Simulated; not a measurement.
# La2NiO4, PBEsol with spin-orbit coupling: a self-consistent calculation at fixed positions

Program: an electronic-structure code (development build), plane waves with its own PAW datasets. The cell matches entry 1533571 of the Crystallography Open Database, at 1.000 times its volume per atom.

## Input

Lengths are in Å, energies in eV and positions fractional. Keys for the starting density, mixing and convergence are left out.

```yaml
crystal:
  lattice:
    - [0.0, 3.884408, 0.0]
    - [3.884408, 0.0, 0.0]
    - [1.942204, 1.942204, -6.376628]
  atoms:
    - { symbol: La, position: [0.3618, 0.3618, 0.2764] }
    - { symbol: La, position: [0.6382, 0.6382, 0.7236] }
    - { symbol: Ni, position: [0.0, 0.0, 0.0], spin: 2, spin_axis: [0.0, 1.0, 0.0] }
    - { symbol: O, position: [0.5, 0.0, 0.0] }
    - { symbol: O, position: [0.0, 0.5, 0.0] }
    - { symbol: O, position: [0.175, 0.175, 0.65] }
    - { symbol: O, position: [0.825, 0.825, 0.35] }
kpoints:
  mp_grid: { grid: [5, 5, 3], shift: [0.0, 0.0, 0.0] }
magnetization:
  noncollinear: true
  spin_orbit: true
scf:
  occupations: { method: fermi_dirac }
hamiltonian:
  pseudopotentials: { kind: paw_fr }
  xc: pbesol
basis:
  ecutwfc: 420
```

## Result

- Free energy: -20389.8499 eV per cell, -2912.8357 eV per atom (its zero depends on the PAW datasets)
- Energy extrapolated to zero smearing: -20389.8258 eV per cell
- Valence electrons: 64
- k-points at the start of the run: 38
- Spin: spinor wavefunctions
- Total spin moment of the cell: about (0.0, 1.1, 0.0) μB

Electrons near each atom are the smooth valence density's integral over a sphere (radii in Å: La 1.40, Ni 1.38, O 0.95). The spheres may overlap, only waves up to 11 Å⁻¹ are summed, and the values aren't ionic charges. The spin moments are the program's own, under a smooth weight round each atom that overlaps its neighbours', so an atom can show some of a neighbour's spin and they needn't add up to the total.

| Atom | Electrons | Spin moment (x, y, z), μB |
|---|---|---|
| La 1 | 8.17 | 0.00, 0.00, 0.00 |
| La 2 | 8.17 | 0.00, 0.00, 0.00 |
| Ni 3 | 18.26 | 0.00, 0.83, 0.00 |
| O 4 | 5.69 | 0.00, 0.09, 0.00 |
| O 5 | 5.69 | 0.00, 0.09, 0.00 |
| O 6 | 5.57 | 0.00, 0.08, 0.00 |
| O 7 | 5.57 | 0.00, 0.08, 0.00 |

Long-wave Fourier components of the smooth valence density, as its integral over the cell times exp(-iG·r), in electrons:

| h k l | d, Å | Re | Im |
|---|---|---|---|
| 0 0 1 | 6.377 | 18.6 | 0.00 |
| 0 1 0 | 3.716 | 12.2 | 0.00 |
| 0 1 1 | 3.716 | 12.2 | 0.00 |
| 1 0 0 | 3.716 | 12.2 | 0.00 |
| 1 0 1 | 3.716 | 12.2 | 0.00 |
| 0 0 2 | 3.188 | 12.0 | 0.00 |
| 0 1 2 | 2.868 | 11.0 | 0.00 |
| 0 1 -1 | 2.868 | 11.0 | 0.00 |
| 1 0 2 | 2.868 | 11.0 | 0.00 |
| 1 0 -1 | 2.868 | 11.0 | 0.00 |
| 1 1 1 | 2.747 | 19.9 | 0.00 |
| 1 -1 0 | 2.747 | 19.9 | 0.00 |
| 1 1 0 | 2.523 | -1.17 | 0.00 |
| 1 1 2 | 2.523 | -1.17 | 0.00 |

This state isn't known to be the ground state.
